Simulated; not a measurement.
# Hg2Cl2, revPBE: a self-consistent calculation at fixed positions

Program: an electronic-structure code (development build), plane waves with its own PAW datasets. The cell matches entry 9008395 of the Crystallography Open Database, at 1.028 times its volume per atom.

## Input

Lengths are in Å, energies in eV and positions fractional. Keys for the starting density, mixing and convergence are left out.

```yaml
crystal:
  lattice:
    - [-2.26039943, 2.26039943, 5.5029713]
    - [2.26039943, -2.26039943, 5.5029713]
    - [2.26039943, 2.26039943, -5.5029713]
  atoms:
    - { symbol: Hg, position: [0.119, 0.119, 0.0] }
    - { symbol: Hg, position: [0.881, 0.881, 0.0] }
    - { symbol: Cl, position: [0.3356, 0.3356, 0.0] }
    - { symbol: Cl, position: [0.6644, 0.6644, 0.0] }
kpoints:
  mp_grid: { grid: [4, 4, 6], shift: [0.5, 0.5, 0.5] }
magnetization:
  spin_polarized: false
scf:
  occupations: { method: cold, width: 0.197 }
  lower_state_search: "off"
hamiltonian:
  pseudopotentials: { kind: paw }
  xc: revpbe
basis:
  ecutwfc: 420
```

## Result

- Free energy: -29814.2775 eV per cell, -7453.5694 eV per atom (its zero depends on the PAW datasets)
- Energy extrapolated to zero smearing: -29814.2775 eV per cell
- Valence electrons: 54
- k-points at the start of the run: 30
- Spin: not polarised

Electrons near each atom are the smooth valence density's integral over a sphere (radii in Å: Hg 1.40, Cl 1.28). The spheres may overlap, only waves up to 11 Å⁻¹ are summed, and the values aren't ionic charges.

| Atom | Electrons |
|---|---|
| Hg 1 | 18.55 |
| Hg 2 | 18.55 |
| Cl 3 | 6.23 |
| Cl 4 | 6.23 |

Long-wave Fourier components of the smooth valence density, as its integral over the cell times exp(-iG·r), in electrons:

| h k l | d, Å | Re | Im |
|---|---|---|---|
| 1 1 -1 | 5.503 | -2.79 | 0.00 |
| 0 1 -1 | 4.182 | 17.6 | 0.00 |
| 0 1 0 | 4.182 | 17.6 | 0.00 |
| 1 0 0 | 4.182 | 17.6 | 0.00 |
| 1 0 -1 | 4.182 | 17.6 | 0.00 |
| 0 0 1 | 3.197 | 33.9 | 0.00 |
| 1 -1 0 | 3.197 | 33.9 | 0.00 |
| 1 2 -2 | 2.849 | -8.21 | 0.00 |
| 1 2 -1 | 2.849 | -8.21 | 0.00 |
| 2 1 -1 | 2.849 | -8.21 | 0.00 |
| 2 1 -2 | 2.849 | -8.21 | 0.00 |
| 0 2 -1 | 2.764 | -1.10 | 0.00 |
| 1 1 0 | 2.764 | -1.10 | 0.00 |
| 1 1 -2 | 2.764 | -1.10 | 0.00 |

This state isn't known to be the ground state.
